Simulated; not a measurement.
# F6AgCs3, PBE with spin-orbit coupling: a self-consistent calculation at fixed positions

Program: an electronic-structure code (development build), plane waves with its own PAW datasets. The cell is a known structure type with other elements put in, at an estimated volume. It was generated, and needn't be a real material.

## Input

Lengths are in Å, energies in eV and positions fractional. Keys for the starting density, mixing and convergence are left out.

```yaml
crystal:
  lattice:
    - [0.0, 6.702678, 0.0]
    - [6.702678, 0.0, 0.0]
    - [3.351339, 3.351339, -4.758013]
  atoms:
    - { symbol: F, position: [0.0, 0.29, 0.0] }
    - { symbol: F, position: [0.29, 0.0, 0.0] }
    - { symbol: F, position: [0.0, 0.71, 0.0] }
    - { symbol: F, position: [0.71, 0.0, 0.0] }
    - { symbol: Ag, position: [0.0, 0.0, 0.0] }
    - { symbol: F, position: [0.21, 0.21, 0.58] }
    - { symbol: F, position: [0.79, 0.79, 0.42] }
    - { symbol: Cs, position: [0.5, 0.5, 0.0] }
    - { symbol: Cs, position: [0.75, 0.25, 0.5] }
    - { symbol: Cs, position: [0.25, 0.75, 0.5] }
kpoints:
  mp_grid: { grid: [4, 4, 4], shift: [0.0, 0.0, 0.0] }
magnetization:
  noncollinear: true
  spin_orbit: true
scf:
  occupations: { method: cold, width: 0.2371 }
hamiltonian:
  pseudopotentials: { kind: paw_fr }
  xc: pbe
basis:
  ecutwfc: 420
```

## Result

- Free energy: -29470.6698 eV per cell, -2947.0670 eV per atom (its zero depends on the PAW datasets)
- Energy extrapolated to zero smearing: -29470.6431 eV per cell
- Valence electrons: 88
- k-points at the start of the run: 13
- Spin: spinor wavefunctions, with every site's spin moment under 0.01 μB

Electrons near each atom are the smooth valence density's integral over a sphere (radii in Å: F 0.96, Ag 1.40, Cs 1.40). The spheres may overlap, only waves up to 11 Å⁻¹ are summed, and the values aren't ionic charges.

| Atom | Electrons |
|---|---|
| F 1 | 6.71 |
| F 2 | 6.71 |
| F 3 | 6.71 |
| F 4 | 6.71 |
| Ag 5 | 18.88 |
| F 6 | 6.70 |
| F 7 | 6.70 |
| Cs 8 | 6.70 |
| Cs 9 | 6.73 |
| Cs 10 | 6.73 |

Long-wave Fourier components of the smooth valence density, as its integral over the cell times exp(-iG·r), in electrons:

| h k l | d, Å | Re | Im |
|---|---|---|---|
| 0 1 0 | 5.480 | 23.4 | 0.00 |
| 0 1 1 | 5.480 | 23.4 | 0.00 |
| 1 0 0 | 5.480 | 23.4 | 0.00 |
| 1 0 1 | 5.480 | 23.4 | 0.00 |
| 0 0 1 | 4.758 | 24.5 | 0.00 |
| 1 1 1 | 4.739 | 16.5 | 0.00 |
| 1 -1 0 | 4.739 | 16.5 | 0.00 |
| 1 1 0 | 3.358 | 8.33 | 0.00 |
| 1 1 2 | 3.358 | 8.33 | 0.00 |
| 1 -1 1 | 3.358 | 8.33 | 0.00 |
| 1 -1 -1 | 3.358 | 8.33 | 0.00 |
| 0 2 1 | 3.351 | 37.6 | 0.00 |
| 2 0 1 | 3.351 | 37.6 | 0.00 |
| 0 1 2 | 2.867 | 9.97 | 0.00 |

A later search on this cell and these settings reached a state 23 meV per atom lower, so the state above isn't the ground state.
